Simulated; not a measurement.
# Si2ErNi2, PBE: a self-consistent calculation at fixed positions

Program: an electronic-structure code (development build), plane waves with its own PAW datasets. The cell is a known structure type with other elements put in, at an estimated volume. It was generated, and needn't be a real material.

## Input

Lengths are in Å, energies in eV and positions fractional. Keys for the starting density, mixing and convergence are left out.

```yaml
crystal:
  lattice:
    - [0.0, 3.93454, 0.0]
    - [3.93454, 0.0, 0.0]
    - [1.96727, 1.96727, -4.761161]
  atoms:
    - { symbol: Si, position: [0.384, 0.384, 0.232] }
    - { symbol: Si, position: [0.616, 0.616, 0.768] }
    - { symbol: Er, position: [0.0, 0.0, 0.0] }
    - { symbol: Ni, position: [0.75, 0.25, 0.5] }
    - { symbol: Ni, position: [0.25, 0.75, 0.5] }
kpoints:
  mp_grid: { grid: [5, 5, 4], shift: [0.5, 0.5, 0.5] }
magnetization:
  spin_polarized: false
scf:
  occupations: { method: fermi_dirac }
  lower_state_search: "off"
hamiltonian:
  pseudopotentials: { kind: paw }
  xc: pbe
basis:
  ecutwfc: 420
```

## Result

- Free energy: -25040.8667 eV per cell, -5008.1733 eV per atom (its zero depends on the PAW datasets)
- Energy extrapolated to zero smearing: -25040.5602 eV per cell
- Valence electrons: 66
- k-points at the start of the run: 30
- Spin: not polarised

Electrons near each atom are the smooth valence density's integral over a sphere (radii in Å: Si 1.40, Er 1.40, Ni 1.38). The spheres may overlap, only waves up to 11 Å⁻¹ are summed, and the values aren't ionic charges.

| Atom | Electrons |
|---|---|
| Si 1 | 3.82 |
| Si 2 | 3.82 |
| Er 3 | 20.09 |
| Ni 4 | 17.93 |
| Ni 5 | 17.93 |

Long-wave Fourier components of the smooth valence density, as its integral over the cell times exp(-iG·r), in electrons:

| h k l | d, Å | Re | Im |
|---|---|---|---|
| 0 0 1 | 4.761 | -13.2 | 0.00 |
| 0 1 0 | 3.636 | 13.7 | 0.00 |
| 0 1 1 | 3.636 | 13.7 | 0.00 |
| 1 0 0 | 3.636 | 13.7 | 0.00 |
| 1 0 1 | 3.636 | 13.7 | 0.00 |
| 1 1 1 | 2.782 | -10.7 | 0.00 |
| 1 -1 0 | 2.782 | -10.7 | 0.00 |
| 0 1 2 | 2.470 | 13.1 | 0.00 |
| 0 1 -1 | 2.470 | 13.1 | 0.00 |
| 1 0 2 | 2.470 | 13.1 | 0.00 |
| 1 0 -1 | 2.470 | 13.1 | 0.00 |
| 1 1 0 | 2.402 | 36.3 | 0.00 |
| 1 1 2 | 2.402 | 36.3 | 0.00 |
| 1 -1 1 | 2.402 | 36.3 | 0.00 |

This state isn't known to be the ground state.
